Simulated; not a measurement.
# O8Zr4, r2SCAN: a self-consistent calculation at fixed positions

Program: an electronic-structure code (development build), plane waves with its own PAW datasets. The cell matches entry 1528984 of the Crystallography Open Database, at 1.018 times its volume per atom.

## Input

Lengths are in Å, energies in eV and positions fractional. Keys for the starting density, mixing and convergence are left out.

```yaml
crystal:
  lattice:
    - [5.177188, 0.0, 0.0]
    - [0.0, 5.239561, 0.0]
    - [-0.859484, 0.0, 5.277981]
  atoms:
    - { symbol: O, position: [0.07, 0.3317, 0.3447] }
    - { symbol: O, position: [0.93, 0.8317, 0.1553] }
    - { symbol: O, position: [0.93, 0.6683, 0.6553] }
    - { symbol: O, position: [0.07, 0.1683, 0.8447] }
    - { symbol: O, position: [0.4496, 0.7569, 0.4792] }
    - { symbol: O, position: [0.5504, 0.2569, 0.0208] }
    - { symbol: O, position: [0.5504, 0.2431, 0.5208] }
    - { symbol: O, position: [0.4496, 0.7431, 0.9792] }
    - { symbol: Zr, position: [0.2754, 0.0395, 0.2083] }
    - { symbol: Zr, position: [0.7246, 0.5395, 0.2917] }
    - { symbol: Zr, position: [0.7246, 0.9605, 0.7917] }
    - { symbol: Zr, position: [0.2754, 0.4605, 0.7083] }
kpoints:
  mp_grid: { grid: [4, 4, 4], shift: [0.5, 0.0, 0.0] }
magnetization:
  spin_polarized: false
scf:
  occupations: { method: fermi_dirac }
  lower_state_search: "off"
hamiltonian:
  pseudopotentials: { kind: paw }
  xc: r2scan
basis:
  ecutwfc: 500
```

## Result

- Free energy: -21352.8922 eV per cell, -1779.4077 eV per atom (its zero depends on the PAW datasets)
- Energy extrapolated to zero smearing: -21352.8922 eV per cell
- Valence electrons: 96
- k-points at the start of the run: 24
- Spin: not polarised

Electrons near each atom are the smooth valence density's integral over a sphere (radii in Å: O 0.95, Zr 1.40). The spheres may overlap, only waves up to 11 Å⁻¹ are summed, and the values aren't ionic charges.

| Atom | Electrons |
|---|---|
| O 1 | 5.82 |
| O 2 | 5.82 |
| O 3 | 5.82 |
| O 4 | 5.82 |
| O 5 | 5.81 |
| O 6 | 5.81 |
| O 7 | 5.81 |
| O 8 | 5.81 |
| Zr 9 | 10.22 |
| Zr 10 | 10.22 |
| Zr 11 | 10.22 |
| Zr 12 | 10.22 |

Long-wave Fourier components of the smooth valence density, as its integral over the cell times exp(-iG·r), in electrons:

| h k l | d, Å | Re | Im |
|---|---|---|---|
| 1 0 0 | 5.110 | -6.50 | 0.00 |
| 0 1 1 | 3.718 | 12.0 | 0.00 |
| 0 1 -1 | 3.718 | 12.0 | 0.00 |
| 1 1 0 | 3.658 | -8.04 | 0.00 |
| 1 -1 0 | 3.658 | 8.04 | 0.00 |
| 1 1 -1 | 3.183 | 24.1 | 0.00 |
| 1 -1 -1 | 3.183 | 24.1 | 0.00 |
| 1 1 1 | 2.857 | -13.0 | 0.00 |
| 1 -1 1 | 2.857 | -13.0 | 0.00 |
| 0 0 2 | 2.639 | -7.46 | 0.00 |
| 0 2 0 | 2.620 | -7.83 | 0.00 |
| 2 0 0 | 2.555 | 5.32 | 0.00 |
| 1 0 -2 | 2.515 | -15.9 | 0.00 |
| 0 1 2 | 2.357 | 6.18 | 0.00 |

This state isn't known to be the ground state.
